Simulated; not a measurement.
# Tl2Sc4Se8Br2, PBE: a self-consistent calculation at fixed positions

Program: an electronic-structure code (development build), plane waves with its own PAW datasets. The cell is a known structure type with other elements put in, at an estimated volume. It was generated, and needn't be a real material.

## Input

Lengths are in Å, energies in eV and positions fractional. Keys for the starting density, mixing and convergence are left out.

```yaml
crystal:
  lattice:
    - [0.0, 3.995567, 0.0]
    - [10.116146, -1.997783, 0.0]
    - [-4.636994, 1.997783, -10.240024]
  atoms:
    - { symbol: Tl, position: [0.8375, 0.1126, 0.4376] }
    - { symbol: Tl, position: [0.1625, 0.8874, 0.5624] }
    - { symbol: Sc, position: [0.20117, 0.30474, 0.9024] }
    - { symbol: Sc, position: [0.79883, 0.69526, 0.0976] }
    - { symbol: Sc, position: [0.5478, 0.3252, 0.2296] }
    - { symbol: Sc, position: [0.4522, 0.6748, 0.7704] }
    - { symbol: Se, position: [0.2851, 0.9169, 0.3467] }
    - { symbol: Se, position: [0.7149, 0.0831, 0.6533] }
    - { symbol: Se, position: [0.5941, 0.1646, 0.9764] }
    - { symbol: Se, position: [0.4059, 0.8354, 0.0236] }
    - { symbol: Se, position: [0.1784, 0.5019, 0.1451] }
    - { symbol: Se, position: [0.8216, 0.4981, 0.8549] }
    - { symbol: Se, position: [0.9592, 0.1366, 0.2182] }
    - { symbol: Se, position: [0.0408, 0.8634, 0.7818] }
    - { symbol: Br, position: [0.3964, 0.3278, 0.535] }
    - { symbol: Br, position: [0.6036, 0.6722, 0.465] }
kpoints:
  mp_grid: { grid: [5, 2, 2], shift: [0.5, 0.0, 0.0] }
magnetization:
  spin_polarized: false
scf:
  occupations: { method: gaussian, width: 0.0905 }
  lower_state_search: "off"
hamiltonian:
  pseudopotentials: { kind: paw }
  xc: pbe
basis:
  ecutwfc: 420
```

## Result

- Free energy: -80765.0876 eV per cell, -5047.8180 eV per atom (its zero depends on the PAW datasets)
- Energy extrapolated to zero smearing: -80765.0876 eV per cell
- Valence electrons: 212
- k-points at the start of the run: 12
- Spin: not polarised

Electrons near each atom are the smooth valence density's integral over a sphere (radii in Å: Tl 1.40, Sc 1.40, Se 1.40, Br 1.40). The spheres may overlap, only waves up to 11 Å⁻¹ are summed, and the values aren't ionic charges.

| Atom | Electrons |
|---|---|
| Tl 1 | 11.43 |
| Tl 2 | 11.43 |
| Sc 3 | 9.32 |
| Sc 4 | 9.32 |
| Sc 5 | 9.34 |
| Sc 6 | 9.34 |
| Se 7 | 15.08 |
| Se 8 | 15.08 |
| Se 9 | 15.01 |
| Se 10 | 15.01 |
| Se 11 | 15.03 |
| Se 12 | 15.03 |
| Se 13 | 15.03 |
| Se 14 | 15.03 |
| Br 15 | 6.10 |
| Br 16 | 6.10 |

Long-wave Fourier components of the smooth valence density, as its integral over the cell times exp(-iG·r), in electrons:

| h k l | d, Å | Re | Im |
|---|---|---|---|
| 0 0 1 | 10.240 | 22.3 | 0.00 |
| 0 1 0 | 9.215 | 27.7 | 0.00 |
| 0 1 -1 | 8.920 | -15.7 | 0.00 |
| 0 1 1 | 5.768 | -44.3 | 0.00 |
| 0 1 -2 | 5.552 | 4.70 | 0.00 |
| 0 0 2 | 5.120 | -2.36 | 0.00 |
| 0 2 -1 | 5.054 | -7.99 | 0.00 |
| 0 2 0 | 4.608 | -1.38 | 0.00 |
| 0 2 -2 | 4.460 | -2.38 | 0.00 |
| 1 0 0 | 3.899 | 1.50 | 0.00 |
| 1 -1 1 | 3.899 | 1.50 | 0.00 |
| 0 1 2 | 3.852 | 8.19 | 0.00 |
| 1 0 1 | 3.776 | -20.7 | 0.00 |
| 1 -1 0 | 3.776 | -20.7 | 0.00 |

This state isn't known to be the ground state.
